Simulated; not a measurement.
# S8Y4K2Cu2, r2SCAN: a self-consistent calculation at fixed positions

Program: an electronic-structure code (development build), plane waves with its own PAW datasets. The cell is strained, with displaced atoms. It was generated, and needn't be a real material.

## Input

Lengths are in Å, energies in eV and positions fractional. Keys for the starting density, mixing and convergence are left out.

```yaml
crystal:
  lattice:
    - [3.898183, 0.007324, -0.055377]
    - [1.936712, -6.644624, -0.209508]
    - [0.191739, -0.372441, -13.290384]
  atoms:
    - { symbol: S, position: [0.257391, 0.47312, 0.388041] }
    - { symbol: S, position: [0.733583, 0.53177, 0.890352] }
    - { symbol: S, position: [0.739255, 0.522187, 0.609392] }
    - { symbol: S, position: [0.260961, 0.476274, 0.109569] }
    - { symbol: "Y", position: [0.365774, 0.272469, 0.938248] }
    - { symbol: "Y", position: [0.639115, 0.726663, 0.43315] }
    - { symbol: "Y", position: [0.631588, 0.732026, 0.061349] }
    - { symbol: "Y", position: [0.361988, 0.264925, 0.564903] }
    - { symbol: S, position: [0.006057, 0.994702, 0.00128] }
    - { symbol: S, position: [0.997303, 0.001027, 0.499021] }
    - { symbol: K, position: [0.108633, 0.780102, 0.751163] }
    - { symbol: K, position: [0.905278, 0.221381, 0.248552] }
    - { symbol: S, position: [0.429431, 0.134988, 0.749824] }
    - { symbol: S, position: [0.56841, 0.872431, 0.251683] }
    - { symbol: Cu, position: [0.829748, 0.329467, 0.748223] }
    - { symbol: Cu, position: [0.164966, 0.675054, 0.251652] }
kpoints:
  mp_grid: { grid: [5, 3, 2], shift: [0.5, 0.5, 0.5] }
magnetization:
  spin_polarized: false
scf:
  occupations: { method: fermi_dirac, width: 0.0269 }
  lower_state_search: "off"
hamiltonian:
  pseudopotentials: { kind: paw }
  xc: r2scan
basis:
  ecutwfc: 500
```

## Result

- Free energy: -39063.1739 eV per cell, -2441.4484 eV per atom (its zero depends on the PAW datasets)
- Energy extrapolated to zero smearing: -39063.1739 eV per cell
- Valence electrons: 148
- k-points at the start of the run: 15
- Spin: not polarised

Electrons near each atom are the smooth valence density's integral over a sphere (radii in Å: S 1.32, Y 1.40, K 1.40, Cu 1.40). The spheres may overlap, only waves up to 11 Å⁻¹ are summed, and the values aren't ionic charges.

| Atom | Electrons |
|---|---|
| S 1 | 5.59 |
| S 2 | 5.53 |
| S 3 | 5.59 |
| S 4 | 5.54 |
| Y 5 | 8.87 |
| Y 6 | 8.92 |
| Y 7 | 8.90 |
| Y 8 | 8.91 |
| S 9 | 5.46 |
| S 10 | 5.39 |
| K 11 | 7.88 |
| K 12 | 7.88 |
| S 13 | 5.54 |
| S 14 | 5.54 |
| Cu 15 | 18.88 |
| Cu 16 | 18.87 |

Long-wave Fourier components of the smooth valence density, as the integral over the cell of the density times exp(-iG·r), in electrons:

| h k l | d, Å | Re | Im |
|---|---|---|---|
| 0 0 1 | 13.271 | -0.09 | -0.25 |
| 0 1 0 | 6.641 | -21.3 | 0.29 |
| 0 0 2 | 6.636 | -22.1 | 0.23 |
| 0 1 1 | 6.075 | 35.2 | 0.15 |
| 0 1 -1 | 5.811 | -34.8 | 1.04 |
| 0 1 2 | 4.830 | 8.40 | -0.39 |
| 0 1 -2 | 4.569 | 11.7 | 0.33 |
| 0 0 3 | 4.424 | 2.15 | -0.15 |
| 0 1 3 | 3.780 | -0.42 | 0.79 |
| 1 0 0 | 3.744 | 8.02 | -0.34 |
| 1 1 0 | 3.734 | 7.90 | -0.42 |
| 1 1 1 | 3.636 | 17.7 | 0.71 |
| 1 0 1 | 3.615 | -19.4 | -1.19 |
| 1 0 -1 | 3.592 | 18.2 | 0.53 |

This state isn't known to be the ground state.
